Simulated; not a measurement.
# NOCSnBH5, r2SCAN: a self-consistent calculation at fixed positions

Program: an electronic-structure code (development build), plane waves with its own PAW datasets. The system is an isolated atom, molecule or cluster in a periodic box.

## Input

Lengths are in Å, energies in eV and positions fractional. Keys for the starting density, mixing and convergence are left out.

```yaml
crystal:
  lattice:
    - [11.345902, 0.0, 0.0]
    - [0.0, 13.325737, 0.0]
    - [0.0, 0.0, 13.356711]
  atoms:
    - { symbol: "N", position: [0.532675128, 0.408623293, 0.679597002], spin: 1.0 }
    - { symbol: O, position: [0.564528271, 0.31572394, 0.67282628] }
    - { symbol: C, position: [0.536538549, 0.440690347, 0.576692332] }
    - { symbol: Sn, position: [0.436294735, 0.562253416, 0.544846984] }
    - { symbol: B, position: [0.430662619, 0.616135659, 0.381667688] }
    - { symbol: H, position: [0.641283954, 0.305641288, 0.654422026] }
    - { symbol: H, position: [0.58017035, 0.409779805, 0.507001303] }
    - { symbol: H, position: [0.358716046, 0.61746787, 0.636811488] }
    - { symbol: H, position: [0.419519885, 0.562930563, 0.320402998] }
    - { symbol: H, position: [0.445418324, 0.694358712, 0.366873996] }
kpoints:
  mp_grid: { grid: [1, 1, 1], shift: [0.0, 0.0, 0.0] }
magnetization:
  spin_polarized: true
scf:
  occupations: { method: fermi_dirac, width: 0.0258 }
hamiltonian:
  pseudopotentials: { kind: paw }
  xc: r2scan
basis:
  ecutwfc: 500
```

## Result

- Free energy: -7471.6542 eV per cell, -747.1654 eV per atom (its zero depends on the PAW datasets)
- Energy extrapolated to zero smearing: -7471.6542 eV per cell
- Valence electrons: 37
- k-points at the start of the run: 1
- Spin: collinear
- Total spin moment of the cell: about 1.0 μB

Electrons near each atom are the smooth valence density's integral over a sphere (radii in Å: N 1.02, O 0.95, C 1.06, Sn 1.40, B 1.15, H 0.66). The spheres may overlap, only waves up to 11 Å⁻¹ are summed, and the values aren't ionic charges. The spin moments are the program's own, from other spheres that don't overlap.

| Atom | Electrons | Spin moment, μB |
|---|---|---|
| N 1 | 5.43 | 0.21 |
| O 2 | 6.20 | 0.02 |
| C 3 | 4.23 | -0.06 |
| Sn 4 | 12.55 | 0.01 |
| B 5 | 3.17 | 0.01 |
| H 6 | 1.19 | 0.01 |
| H 7 | 0.81 | 0.00 |
| H 8 | 0.66 | -0.01 |
| H 9 | 0.88 | 0.00 |
| H 10 | 0.90 | 0.00 |

Long-wave Fourier components of the smooth valence density, as its integral over the cell times exp(-iG·r), in electrons:

| h k l | d, Å | Re | Im |
|---|---|---|---|
| 0 0 1 | 13.357 | -26.5 | 13.3 |
| 0 1 0 | 13.326 | -27.8 | -1.87 |
| 1 0 0 | 11.346 | -32.7 | -2.69 |
| 0 1 1 | 9.434 | 29.8 | -10.7 |
| 0 1 -1 | 9.434 | 12.1 | 7.58 |
| 1 0 1 | 8.647 | 20.0 | -8.32 |
| 1 0 -1 | 8.647 | 26.7 | 15.4 |
| 1 1 0 | 8.639 | 32.0 | 5.49 |
| 1 -1 0 | 8.639 | 17.3 | 1.45 |
| 1 1 1 | 7.254 | -30.0 | 8.75 |
| 1 1 -1 | 7.254 | -16.8 | -13.6 |
| 1 -1 1 | 7.254 | -4.22 | 0.60 |
| 1 -1 -1 | 7.254 | -23.2 | -10.1 |
| 0 0 2 | 6.678 | 6.11 | -15.2 |

This state isn't known to be the ground state.
